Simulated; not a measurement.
# LiBiF6, a composed functional: a self-consistent calculation at fixed positions

Program: an electronic-structure code (development build), plane waves with its own PAW datasets. The cell is strained, with displaced atoms. It was generated, and needn't be a real material.

## Input

Lengths are in Å, energies in eV and positions fractional. Keys for the starting density, mixing and convergence are left out.

```yaml
crystal:
  lattice:
    - [5.429479, 0.032344, 0.028742]
    - [-2.686728, 4.296803, -0.004001]
    - [0.007196, -2.864536, 4.634242]
  atoms:
    - { symbol: Li, position: [0.499464, 0.999187, 0.49777] }
    - { symbol: Bi, position: [0.994984, 0.992536, 0.001982] }
    - { symbol: F, position: [0.397705, 0.20364, 0.235101] }
    - { symbol: F, position: [0.023867, 0.422425, 0.24362] }
    - { symbol: F, position: [0.814684, 0.850928, 0.247927] }
    - { symbol: F, position: [0.598664, 0.779529, 0.759092] }
    - { symbol: F, position: [0.972834, 0.579328, 0.760132] }
    - { symbol: F, position: [0.187288, 0.161686, 0.756103] }
kpoints:
  mp_grid: { grid: [2, 3, 2], shift: [0, 0, 0] }
magnetization:
  spin_polarized: false
scf:
  occupations: { method: fermi_dirac }
hamiltonian:
  pseudopotentials: { kind: paw }
  xc: { preset: r2scan0, exx: 0.222 }
basis:
  ecutwfc: 500
```

## Result

The hybrid ran on the mesh above. Its free energy and density were then corrected to a 4×5×4 mesh, by adding the change that an r2SCAN run showed between the two meshes.

- Free energy: -17469.5198 eV per cell, -2183.6900 eV per atom (its zero depends on the PAW datasets)
- Valence electrons: 60
- k-points at the start of the run: 8
- Spin: not polarised

Electrons near each atom are the smooth valence density's integral over a sphere (radii in Å: Li 1.40, Bi 1.40, F 0.96). The spheres may overlap, only waves up to 11 Å⁻¹ are summed, and the values aren't ionic charges.

| Atom | Electrons |
|---|---|
| Li 1 | 2.29 |
| Bi 2 | 14.09 |
| F 3 | 6.78 |
| F 4 | 6.81 |
| F 5 | 6.85 |
| F 6 | 6.78 |
| F 7 | 6.84 |
| F 8 | 6.79 |

Long-wave Fourier components of the smooth valence density, as the integral over the cell of the density times exp(-iG·r), in electrons:

| h k l | d, Å | Re | Im |
|---|---|---|---|
| 0 0 1 | 4.641 | 10.5 | -0.15 |
| 1 0 0 | 4.401 | 15.4 | 0.28 |
| 1 -1 0 | 4.333 | 15.4 | -0.10 |
| 0 1 -1 | 4.114 | 15.4 | 1.32 |
| 1 -1 1 | 3.832 | 9.98 | 0.13 |
| 1 0 -1 | 3.829 | 9.25 | 0.33 |
| 0 1 0 | 3.674 | 10.1 | 0.36 |
| 1 0 1 | 2.796 | 10.7 | -0.22 |
| 1 -1 -1 | 2.760 | 10.2 | -0.91 |
| 2 -1 0 | 2.715 | -5.23 | 0.27 |
| 0 1 -2 | 2.703 | 11.0 | 0.70 |
| 1 1 -1 | 2.554 | -4.58 | 0.59 |
| 1 -2 1 | 2.528 | -5.25 | -1.13 |
| 1 -1 2 | 2.385 | -1.74 | -0.40 |

This state isn't known to be the ground state.
